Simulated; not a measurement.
# S6N4O4I, r2SCAN: a self-consistent calculation at fixed positions

Program: an electronic-structure code (development build), plane waves with its own PAW datasets. The cell is a crystal's, with a point defect. It was generated, and needn't be a real material.

## Input

Lengths are in Å, energies in eV and positions fractional. Keys for the starting density, mixing and convergence are left out.

```yaml
crystal:
  lattice:
    - [-0.03849, 4.788524, -0.033093]
    - [8.478617, -2.463818, -0.0055]
    - [0.891677, 0.040976, -6.835548]
  atoms:
    - { symbol: S, position: [0.886878, 0.307417, 0.838714] }
    - { symbol: S, position: [0.564951, 0.699115, 0.576275] }
    - { symbol: S, position: [0.089845, 0.672462, 0.123487] }
    - { symbol: S, position: [0.42406, 0.291642, 0.359965] }
    - { symbol: "N", position: [0.678431, 0.120696, 0.791472] }
    - { symbol: "N", position: [0.590489, 0.861307, 0.719564] }
    - { symbol: "N", position: [0.318414, 0.873912, 0.231902] }
    - { symbol: "N", position: [0.423468, 0.148934, 0.279588] }
    - { symbol: O, position: [0.186477, 0.336941, 0.903285] }
    - { symbol: O, position: [0.907085, 0.639683, 0.618104] }
    - { symbol: O, position: [0.793971, 0.653265, 0.135922] }
    - { symbol: O, position: [0.172273, 0.35276, 0.402488] }
    - { symbol: S, position: [0.90943, 0.014457, 0.732766] }
    - { symbol: S, position: [0.091238, 0.991261, 0.282679] }
    - { symbol: I, position: [0.170256, 0.490254, 0.604178] }
kpoints:
  mp_grid: { grid: [4, 2, 3], shift: [0.0, 0.5, 0.0] }
magnetization:
  spin_polarized: true
scf:
  occupations: { method: fermi_dirac }
hamiltonian:
  pseudopotentials: { kind: paw }
  xc: r2scan
total_charge: 2
basis:
  ecutwfc: 500
```

## Result

- Free energy: -16761.1995 eV per cell, -1117.4133 eV per atom (its zero depends on the PAW datasets)
- Energy extrapolated to zero smearing: -16761.1242 eV per cell
- Valence electrons: 95
- k-points at the start of the run: 12
- Spin: collinear
- Total spin moment of the cell: about 1.0 μB

Electrons near each atom are the smooth valence density's integral over a sphere (radii in Å: S 1.32, N 1.02, O 0.95, I 1.40). The spheres may overlap, only waves up to 11 Å⁻¹ are summed, and the values aren't ionic charges. The spin moments are the program's own, from other spheres that don't overlap.

| Atom | Electrons | Spin moment, μB |
|---|---|---|
| S 1 | 6.93 | 0.01 |
| S 2 | 5.60 | 0.01 |
| S 3 | 6.59 | -0.05 |
| S 4 | 7.32 | 0.01 |
| N 5 | 4.86 | -0.02 |
| N 6 | 4.73 | 0.17 |
| N 7 | 4.58 | 0.40 |
| N 8 | 5.23 | 0.00 |
| O 9 | 5.87 | 0.08 |
| O 10 | 5.54 | 0.12 |
| O 11 | 5.93 | -0.14 |
| O 12 | 5.98 | 0.03 |
| S 13 | 5.64 | 0.00 |
| S 14 | 5.50 | 0.02 |
| I 15 | 15.45 | 0.07 |

Long-wave Fourier components of the smooth valence density, as its integral over the cell times exp(-iG·r), in electrons:

| h k l | d, Å | Re | Im |
|---|---|---|---|
| 0 1 0 | 8.384 | -13.1 | -1.83 |
| 0 0 1 | 6.833 | -15.0 | 7.76 |
| 0 1 1 | 5.677 | 12.6 | -8.41 |
| 0 1 -1 | 4.984 | 7.98 | 6.67 |
| 1 -1 0 | 4.626 | -1.94 | 11.5 |
| 1 0 0 | 4.582 | 11.3 | -12.2 |
| 0 2 0 | 4.192 | 0.55 | 0.06 |
| 1 0 1 | 3.896 | -10.2 | 15.8 |
| 1 -1 -1 | 3.872 | 23.6 | -1.96 |
| 0 2 1 | 3.804 | -10.8 | 6.70 |
| 1 -1 1 | 3.790 | -26.6 | -14.6 |
| 1 0 -1 | 3.721 | 10.9 | 3.13 |
| 1 -2 0 | 3.669 | -7.69 | -7.87 |
| 1 1 0 | 3.604 | -23.2 | 11.3 |

This state isn't known to be the ground state.
